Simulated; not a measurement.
# Li4HgAuTl2, a composed functional: a self-consistent calculation at fixed positions

Program: an electronic-structure code (development build), plane waves with its own PAW datasets. The cell is a crystal's, with a point defect. It was generated, and needn't be a real material.

## Input

Lengths are in Å, energies in eV and positions fractional. Keys for the starting density, mixing and convergence are left out.

```yaml
crystal:
  lattice:
    - [-3.271756, 0.000481, 3.271622]
    - [3.27338, 0.000243, 3.273246]
    - [-0.000238, 6.565688, 0.000724]
  atoms:
    - { symbol: Li, position: [0.990105, 0.478029, 0.275166] }
    - { symbol: Li, position: [0.503612, 0.028016, 0.743712] }
    - { symbol: Hg, position: [0.98443, 0.490078, 0.751185] }
    - { symbol: Au, position: [0.468446, 0.982949, 0.255531] }
    - { symbol: Li, position: [0.008363, 0.997941, 0.535452] }
    - { symbol: Li, position: [0.525679, 0.479957, 0.994678] }
    - { symbol: Tl, position: [0.988481, 0.016295, 0.034664] }
    - { symbol: Tl, position: [0.52305, 0.497606, 0.504503] }
kpoints:
  mp_grid: { grid: [4, 4, 3], shift: [0.0, 0.0, 0.0] }
magnetization:
  spin_polarized: false
scf:
  occupations: { method: fermi_dirac }
  lower_state_search: "off"
hamiltonian:
  pseudopotentials: { kind: paw }
  xc: { exchange: { slater: 0.47, pbe: 0.53 }, correlation: vwn5 }
basis:
  ecutwfc: 420
```

## Result

- Free energy: -50326.0313 eV per cell, -6290.7539 eV per atom (its zero depends on the PAW datasets)
- Energy extrapolated to zero smearing: -50325.9803 eV per cell
- Valence electrons: 77
- k-points at the start of the run: 26
- Spin: not polarised

Electrons near each atom are the smooth valence density's integral over a sphere (radii in Å: Li 1.40, Hg 1.40, Au 1.40, Tl 1.40). The spheres may overlap, only waves up to 11 Å⁻¹ are summed, and the values aren't ionic charges.

| Atom | Electrons |
|---|---|
| Li 1 | 2.74 |
| Li 2 | 2.69 |
| Hg 3 | 18.77 |
| Au 4 | 17.93 |
| Li 5 | 2.73 |
| Li 6 | 2.69 |
| Tl 7 | 11.48 |
| Tl 8 | 11.51 |

Long-wave Fourier components of the smooth valence density, as its integral over the cell times exp(-iG·r), in electrons:

| h k l | d, Å | Re | Im |
|---|---|---|---|
| 0 0 1 | 6.566 | -1.17 | -0.55 |
| 0 1 0 | 4.629 | -0.92 | -1.49 |
| 1 0 0 | 4.627 | 1.14 | 1.10 |
| 0 1 1 | 3.784 | 14.7 | -27.1 |
| 0 1 -1 | 3.783 | 10.1 | 25.1 |
| 1 0 1 | 3.783 | 9.06 | 22.4 |
| 1 0 -1 | 3.782 | 17.0 | -22.5 |
| 0 0 2 | 3.283 | -11.6 | -2.81 |
| 1 -1 0 | 3.273 | -11.1 | -2.35 |
| 1 1 0 | 3.272 | -10.1 | -7.28 |
| 1 1 1 | 2.929 | -1.64 | -1.15 |
| 1 -1 1 | 2.929 | 0.60 | 0.25 |
| 1 -1 -1 | 2.929 | 0.33 | 3.46 |
| 1 1 -1 | 2.929 | 2.82 | 2.80 |

This state isn't known to be the ground state.
